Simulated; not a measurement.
# O6HfSr2H6, r2SCAN: a self-consistent calculation at fixed positions

Program: an electronic-structure code (development build), plane waves with its own PAW datasets. The cell is a known structure type with other elements put in, then strained and with its atoms displaced. It was generated, and needn't be a real material.

## Input

Lengths are in Å, energies in eV and positions fractional. Keys for the starting density, mixing and convergence are left out.

```yaml
crystal:
  lattice:
    - [3.103672, 1.782515, 4.851392]
    - [-3.068919, 1.780318, 4.830174]
    - [0.015474, -3.555916, 4.838252]
  atoms:
    - { symbol: O, position: [0.576612, 0.87088, 0.278703] }
    - { symbol: O, position: [0.292581, 0.581517, 0.86417] }
    - { symbol: O, position: [0.854301, 0.293563, 0.586237] }
    - { symbol: O, position: [0.397075, 0.137022, 0.724902] }
    - { symbol: O, position: [0.713009, 0.399975, 0.145848] }
    - { symbol: O, position: [0.132184, 0.714408, 0.404377] }
    - { symbol: Hf, position: [0.500156, 0.500086, 0.494763] }
    - { symbol: Sr, position: [0.831611, 0.812159, 0.845403] }
    - { symbol: Sr, position: [0.176502, 0.153489, 0.157835] }
    - { symbol: H, position: [0.654109, 0.929734, 0.365489] }
    - { symbol: H, position: [0.373108, 0.637635, 0.948704] }
    - { symbol: H, position: [0.961417, 0.352307, 0.6302] }
    - { symbol: H, position: [0.376672, 0.054441, 0.62301] }
    - { symbol: H, position: [0.622425, 0.361759, 0.057039] }
    - { symbol: H, position: [0.070646, 0.626003, 0.369051] }
kpoints:
  mp_grid: { grid: [4, 4, 4], shift: [0.0, 0.5, 0.0] }
magnetization:
  spin_polarized: false
scf:
  occupations: { method: fermi_dirac }
  lower_state_search: "off"
hamiltonian:
  pseudopotentials: { kind: paw }
  xc: r2scan
basis:
  ecutwfc: 500
```

## Result

- Free energy: -26359.1419 eV per cell, -1757.2761 eV per atom (its zero depends on the PAW datasets)
- Energy extrapolated to zero smearing: -26359.0770 eV per cell
- Valence electrons: 88
- k-points at the start of the run: 32
- Spin: not polarised

Electrons near each atom are the smooth valence density's integral over a sphere (radii in Å: O 0.95, Hf 1.40, Sr 1.40, H 0.66). The spheres may overlap, only waves up to 11 Å⁻¹ are summed, and the values aren't ionic charges.

| Atom | Electrons |
|---|---|
| O 1 | 5.84 |
| O 2 | 5.83 |
| O 3 | 5.85 |
| O 4 | 5.87 |
| O 5 | 5.85 |
| O 6 | 5.97 |
| Hf 7 | 24.32 |
| Sr 8 | 8.16 |
| Sr 9 | 8.21 |
| H 10 | 0.81 |
| H 11 | 0.83 |
| H 12 | 0.89 |
| H 13 | 0.92 |
| H 14 | 0.83 |
| H 15 | 1.22 |

Long-wave Fourier components of the smooth valence density, as its integral over the cell times exp(-iG·r), in electrons:

| h k l | d, Å | Re | Im |
|---|---|---|---|
| 1 0 0 | 5.027 | -20.7 | -0.62 |
| 0 0 1 | 5.008 | -18.6 | -1.34 |
| 0 1 0 | 5.004 | -20.2 | 0.12 |
| 1 1 1 | 4.840 | -33.9 | -1.90 |
| 1 0 1 | 4.314 | 17.4 | 0.34 |
| 1 1 0 | 4.302 | 17.0 | -0.70 |
| 0 1 1 | 4.291 | 18.6 | -0.36 |
| 1 -1 0 | 3.086 | 13.2 | -1.55 |
| 1 0 -1 | 3.084 | 12.7 | -1.21 |
| 0 1 -1 | 3.082 | 13.9 | 0.69 |
| 2 1 1 | 3.012 | 9.94 | -0.92 |
| 1 1 2 | 3.000 | 8.73 | 1.00 |
| 1 2 1 | 2.995 | 9.76 | -0.50 |
| 1 -1 1 | 2.629 | -6.10 | 0.78 |

This state isn't known to be the ground state.
